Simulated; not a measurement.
# VAs2N6, a composed functional: a self-consistent calculation at fixed positions

Program: an electronic-structure code (development build), plane waves with its own PAW datasets. The cell is a known structure type with other elements put in, at an estimated volume. It was generated, and needn't be a real material.

## Input

Lengths are in Å, energies in eV and positions fractional. Keys for the starting density, mixing and convergence are left out.

```yaml
crystal:
  lattice:
    - [4.70506235, 0.0, 0.0]
    - [-2.35253068, 4.07470533, 0.0]
    - [0.0, 0.0, 4.74317542]
  atoms:
    - { symbol: V, position: [0.0, 0.0, 0.0] }
    - { symbol: As, position: [0.33333, 0.66667, 0.5] }
    - { symbol: As, position: [0.66667, 0.33333, 0.5] }
    - { symbol: "N", position: [0.6243, 0.0, 0.2913] }
    - { symbol: "N", position: [0.0, 0.6243, 0.2913] }
    - { symbol: "N", position: [0.3757, 0.3757, 0.2913] }
    - { symbol: "N", position: [0.0, 0.3757, 0.7087] }
    - { symbol: "N", position: [0.3757, 0.0, 0.7087] }
    - { symbol: "N", position: [0.6243, 0.6243, 0.7087] }
kpoints:
  mp_grid: { grid: [5, 5, 4], shift: [0.0, 0.0, 0.0] }
magnetization:
  spin_polarized: false
scf:
  occupations: { method: fermi_dirac }
  lower_state_search: "off"
hamiltonian:
  pseudopotentials: { kind: paw }
  xc:
    exchange: { pbe: { weight: 1.0, kappa: 0.92, mu: 0.2185 } }
    correlation: pbe
basis:
  ecutwfc: 420
```

## Result

- Free energy: -14919.3945 eV per cell, -1657.7105 eV per atom (its zero depends on the PAW datasets)
- Energy extrapolated to zero smearing: -14919.2769 eV per cell
- Valence electrons: 73
- k-points at the start of the run: 17
- Spin: not polarised

Electrons near each atom are the smooth valence density's integral over a sphere (radii in Å: V 1.40, As 1.40, N 1.02). The spheres may overlap, only waves up to 11 Å⁻¹ are summed, and the values aren't ionic charges.

| Atom | Electrons |
|---|---|
| V 1 | 11.81 |
| As 2 | 17.28 |
| As 3 | 17.28 |
| N 4 | 5.06 |
| N 5 | 5.06 |
| N 6 | 5.06 |
| N 7 | 5.06 |
| N 8 | 5.06 |
| N 9 | 5.06 |

Long-wave Fourier components of the smooth valence density, as its integral over the cell times exp(-iG·r), in electrons:

| h k l | d, Å | Re | Im |
|---|---|---|---|
| 0 0 1 | 4.743 | -20.8 | 0.00 |
| 0 1 0 | 4.075 | -5.25 | 0.00 |
| 1 0 0 | 4.075 | -5.25 | 0.00 |
| 1 -1 0 | 4.075 | -5.25 | 0.00 |
| 0 1 1 | 3.091 | 19.1 | 0.00 |
| 0 1 -1 | 3.091 | 19.1 | 0.00 |
| 1 0 1 | 3.091 | 19.1 | 0.00 |
| 1 0 -1 | 3.091 | 19.1 | 0.00 |
| 1 -1 1 | 3.091 | 19.1 | 0.00 |
| 1 -1 -1 | 3.091 | 19.1 | 0.00 |
| 0 0 2 | 2.372 | 9.55 | 0.00 |
| 1 1 0 | 2.353 | 15.9 | 0.00 |
| 2 -1 0 | 2.353 | 15.9 | 0.00 |
| 1 -2 0 | 2.353 | 15.9 | 0.00 |

This state isn't known to be the ground state.
